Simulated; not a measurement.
# NiV3N, r2SCAN: a self-consistent calculation at fixed positions

Program: an electronic-structure code (development build), plane waves with its own PAW datasets. The cell is a known structure type with other elements put in, at an estimated volume. It was generated, and needn't be a real material.

## Input

Lengths are in Å, energies in eV and positions fractional. Keys for the starting density, mixing and convergence are left out.

```yaml
crystal:
  lattice:
    - [3.84551259, 0.0, 0.0]
    - [0.0, 3.84551259, 0.0]
    - [0.0, 0.0, 3.84551259]
  atoms:
    - { symbol: Ni, position: [0.0, 0.0, 0.0] }
    - { symbol: V, position: [0.0, 0.5, 0.5] }
    - { symbol: V, position: [0.5, 0.0, 0.5] }
    - { symbol: V, position: [0.5, 0.5, 0.0] }
    - { symbol: "N", position: [0.5, 0.5, 0.5] }
kpoints:
  mp_grid: { grid: [5, 5, 5], shift: [0.0, 0.0, 0.0] }
magnetization:
  spin_polarized: false
scf:
  occupations: { method: fermi_dirac }
  lower_state_search: "off"
hamiltonian:
  pseudopotentials: { kind: paw }
  xc: r2scan
basis:
  ecutwfc: 500
```

## Result

- Free energy: -14984.3111 eV per cell, -2996.8622 eV per atom (its zero depends on the PAW datasets)
- Energy extrapolated to zero smearing: -14984.2363 eV per cell
- Valence electrons: 62
- k-points at the start of the run: 10
- Spin: not polarised

Electrons near each atom are the smooth valence density's integral over a sphere (radii in Å: Ni 1.38, V 1.40, N 1.02). The spheres may overlap, only waves up to 11 Å⁻¹ are summed, and the values aren't ionic charges.

| Atom | Electrons |
|---|---|
| Ni 1 | 17.80 |
| V 2 | 12.87 |
| V 3 | 12.87 |
| V 4 | 12.87 |
| N 5 | 5.44 |

Long-wave Fourier components of the smooth valence density, as its integral over the cell times exp(-iG·r), in electrons:

| h k l | d, Å | Re | Im |
|---|---|---|---|
| 0 0 1 | 3.845 | 1.49 | 0.00 |
| 0 1 0 | 3.845 | 1.49 | 0.00 |
| 1 0 0 | 3.845 | 1.49 | 0.00 |
| 0 1 1 | 2.719 | 8.32 | 0.00 |
| 0 1 -1 | 2.719 | 8.32 | 0.00 |
| 1 0 1 | 2.719 | 8.32 | 0.00 |
| 1 0 -1 | 2.719 | 8.32 | 0.00 |
| 1 1 0 | 2.719 | 8.32 | 0.00 |
| 1 -1 0 | 2.719 | 8.32 | 0.00 |
| 1 1 1 | 2.220 | 27.8 | 0.00 |
| 1 1 -1 | 2.220 | 27.8 | 0.00 |
| 1 -1 1 | 2.220 | 27.8 | 0.00 |
| 1 -1 -1 | 2.220 | 27.8 | 0.00 |
| 0 0 2 | 1.923 | 28.3 | 0.00 |

This state isn't known to be the ground state.
